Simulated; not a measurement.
# LiN6B3Yb4, PBE: a self-consistent calculation at fixed positions

Program: an electronic-structure code (development build), plane waves with its own PAW datasets. The cell is a slab in vacuum. It was generated, and needn't be a real material.

## Input

Lengths are in Å, energies in eV and positions fractional. Keys for the starting density, mixing and convergence are left out.

```yaml
crystal:
  lattice:
    - [5.846362, 0.0, 0.0]
    - [-2.024756, -5.699042, 0.0]
    - [0.0, 0.0, 14.277327]
  atoms:
    - { symbol: Li, position: [0.614807, 0.563719, 0.29941] }
    - { symbol: "N", position: [0.923947, 0.238415, 0.053997] }
    - { symbol: "N", position: [0.922298, 0.881217, 0.300247] }
    - { symbol: "N", position: [0.757758, 0.413081, 0.189822] }
    - { symbol: "N", position: [0.302296, 0.250124, 0.298406] }
    - { symbol: "N", position: [0.251248, 0.919917, 0.05156] }
    - { symbol: "N", position: [0.451839, 0.733658, 0.187365] }
    - { symbol: B, position: [0.845728, 0.324737, 0.12201] }
    - { symbol: B, position: [0.121233, 0.063574, 0.296977] }
    - { symbol: B, position: [0.343913, 0.836477, 0.12032] }
    - { symbol: Yb, position: [0.343091, 0.320267, 0.121107] }
    - { symbol: Yb, position: [0.119533, 0.56484, 0.301092] }
    - { symbol: Yb, position: [0.609475, 0.06313, 0.298155] }
    - { symbol: Yb, position: [0.843502, 0.820181, 0.121694] }
kpoints:
  mp_grid: { grid: [3, 3, 1], shift: [0.5, 0.5, 0.0] }
magnetization:
  spin_polarized: false
scf:
  occupations: { method: fermi_dirac }
  lower_state_search: "off"
hamiltonian:
  pseudopotentials: { kind: paw }
  xc: pbe
basis:
  ecutwfc: 420
```

## Result

- Free energy: -58166.0713 eV per cell, -4154.7194 eV per atom (its zero depends on the PAW datasets)
- Energy extrapolated to zero smearing: -58165.8608 eV per cell
- Valence electrons: 138
- k-points at the start of the run: 5
- Spin: not polarised

Electrons near each atom are the smooth valence density's integral over a sphere (radii in Å: Li 1.40, N 1.02, B 1.15, Yb 1.40). The spheres may overlap, only waves up to 11 Å⁻¹ are summed, and the values aren't ionic charges.

| Atom | Electrons |
|---|---|
| Li 1 | 3.10 |
| N 2 | 5.09 |
| N 3 | 5.14 |
| N 4 | 5.21 |
| N 5 | 5.22 |
| N 6 | 5.04 |
| N 7 | 5.10 |
| B 8 | 4.97 |
| B 9 | 4.87 |
| B 10 | 4.40 |
| Yb 11 | 22.03 |
| Yb 12 | 22.09 |
| Yb 13 | 22.12 |
| Yb 14 | 22.05 |

Long-wave Fourier components of the smooth valence density, as its integral over the cell times exp(-iG·r), in electrons:

| h k l | d, Å | Re | Im |
|---|---|---|---|
| 0 0 1 | 14.277 | 32.2 | -108 |
| 0 0 2 | 7.139 | -44.9 | -27.4 |
| 0 1 0 | 5.699 | 3.70 | -1.62 |
| 1 0 0 | 5.509 | 1.71 | -2.56 |
| 0 1 1 | 5.293 | 2.03 | -2.06 |
| 0 1 -1 | 5.293 | 2.10 | -0.76 |
| 1 0 1 | 5.140 | 1.06 | 0.84 |
| 1 0 -1 | 5.140 | 2.27 | -1.28 |
| 1 -1 0 | 4.856 | 2.74 | 3.94 |
| 0 0 3 | 4.759 | 10.4 | -5.04 |
| 1 -1 1 | 4.597 | 32.8 | -2.05 |
| 1 -1 -1 | 4.597 | 22.9 | -9.76 |
| 0 1 2 | 4.454 | 3.96 | -0.70 |
| 0 1 -2 | 4.454 | 3.37 | -3.76 |

This state isn't known to be the ground state.
